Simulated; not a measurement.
# Fe2Ti2O6, PBE +U: a self-consistent calculation at fixed positions

Program: an electronic-structure code (development build), plane waves with its own PAW datasets. The cell matches entry 9000909 of the Crystallography Open Database, at 0.982 times its volume per atom.

## Input

Lengths are in Å, energies in eV and positions fractional. Keys for the starting density, mixing and convergence are left out.

```yaml
crystal:
  lattice:
    - [2.54823755, 1.47122952, 4.699928]
    - [-2.54823755, 1.47122952, 4.699928]
    - [0.0, -2.94244911, 4.699928]
  atoms:
    - { symbol: Fe, position: [0.35689, 0.35689, 0.35689], spin: 4.0 }
    - { symbol: Fe, position: [0.64311, 0.64311, 0.64311], spin: -4.0 }
    - { symbol: Ti, position: [0.14722, 0.14722, 0.14722], spin: 1.0 }
    - { symbol: Ti, position: [0.85278, 0.85278, 0.85278], spin: -1.0 }
    - { symbol: O, position: [0.56415, 0.95076, 0.21997], spin: 0.0 }
    - { symbol: O, position: [0.21997, 0.56415, 0.95076], spin: 0.0 }
    - { symbol: O, position: [0.95076, 0.21997, 0.56415], spin: 0.0 }
    - { symbol: O, position: [0.43585, 0.04924, 0.78003], spin: 0.0 }
    - { symbol: O, position: [0.78003, 0.43585, 0.04924], spin: 0.0 }
    - { symbol: O, position: [0.04924, 0.78003, 0.43585], spin: 0.0 }
kpoints:
  mp_grid: { grid: [4, 4, 4], shift: [0.0, 0.0, 0.0] }
magnetization:
  spin_polarized: true
scf:
  occupations: { method: gaussian, width: 0.0192 }
hamiltonian:
  pseudopotentials: { kind: paw }
  xc: pbe
  hubbard:
    projectors: all-electron-ortho-atomic
    sites:
      - { species: Fe, l: d, u_eff: 4.08 }
      - { species: Ti, l: d, u_eff: 6.51 }
basis:
  ecutwfc: 420
```

## Result

- Free energy: -17359.0385 eV per cell, -1735.9039 eV per atom (its zero depends on the PAW datasets)
- Energy extrapolated to zero smearing: -17359.0385 eV per cell
- Valence electrons: 92
- k-points at the start of the run: 36 (the crystal's symmetry wasn't imposed)
- Spin: collinear
- Total spin moment of the cell: about 0.0 μB

Electrons near each atom are the smooth valence density's integral over a sphere (radii in Å: Fe 1.40, Ti 1.40, O 0.95). The spheres may overlap, only waves up to 11 Å⁻¹ are summed, and the values aren't ionic charges. The spin moments are the program's own, from other spheres that don't overlap.

| Atom | Electrons | Spin moment, μB |
|---|---|---|
| Fe 1 | 15.39 | 3.40 |
| Fe 2 | 15.39 | -3.40 |
| Ti 3 | 11.92 | -0.01 |
| Ti 4 | 11.92 | 0.01 |
| O 5 | 5.79 | 0.00 |
| O 6 | 5.80 | -0.01 |
| O 7 | 5.80 | 0.00 |
| O 8 | 5.79 | 0.00 |
| O 9 | 5.80 | 0.01 |
| O 10 | 5.80 | 0.00 |

Long-wave Fourier components of the smooth valence density, as its integral over the cell times exp(-iG·r), in electrons:

| h k l | d, Å | Re | Im |
|---|---|---|---|
| 1 1 1 | 4.700 | 4.15 | 0.00 |
| 1 0 0 | 4.212 | -3.39 | 0.00 |
| 0 1 0 | 4.212 | -3.42 | 0.00 |
| 0 0 1 | 4.212 | -3.40 | 0.00 |
| 1 1 0 | 3.741 | -13.3 | 0.00 |
| 0 1 1 | 3.741 | -13.2 | 0.00 |
| 1 0 1 | 3.741 | -13.2 | 0.00 |
| 1 2 1 | 2.754 | -28.5 | 0.00 |
| 2 1 1 | 2.754 | -28.3 | 0.00 |
| 1 1 2 | 2.754 | -28.2 | 0.00 |
| 1 0 -1 | 2.548 | 21.2 | 0.00 |
| 0 1 -1 | 2.548 | 21.3 | 0.00 |
| 1 -1 0 | 2.548 | 21.2 | 0.00 |
| 2 2 1 | 2.376 | 2.01 | 0.00 |

This state isn't known to be the ground state.
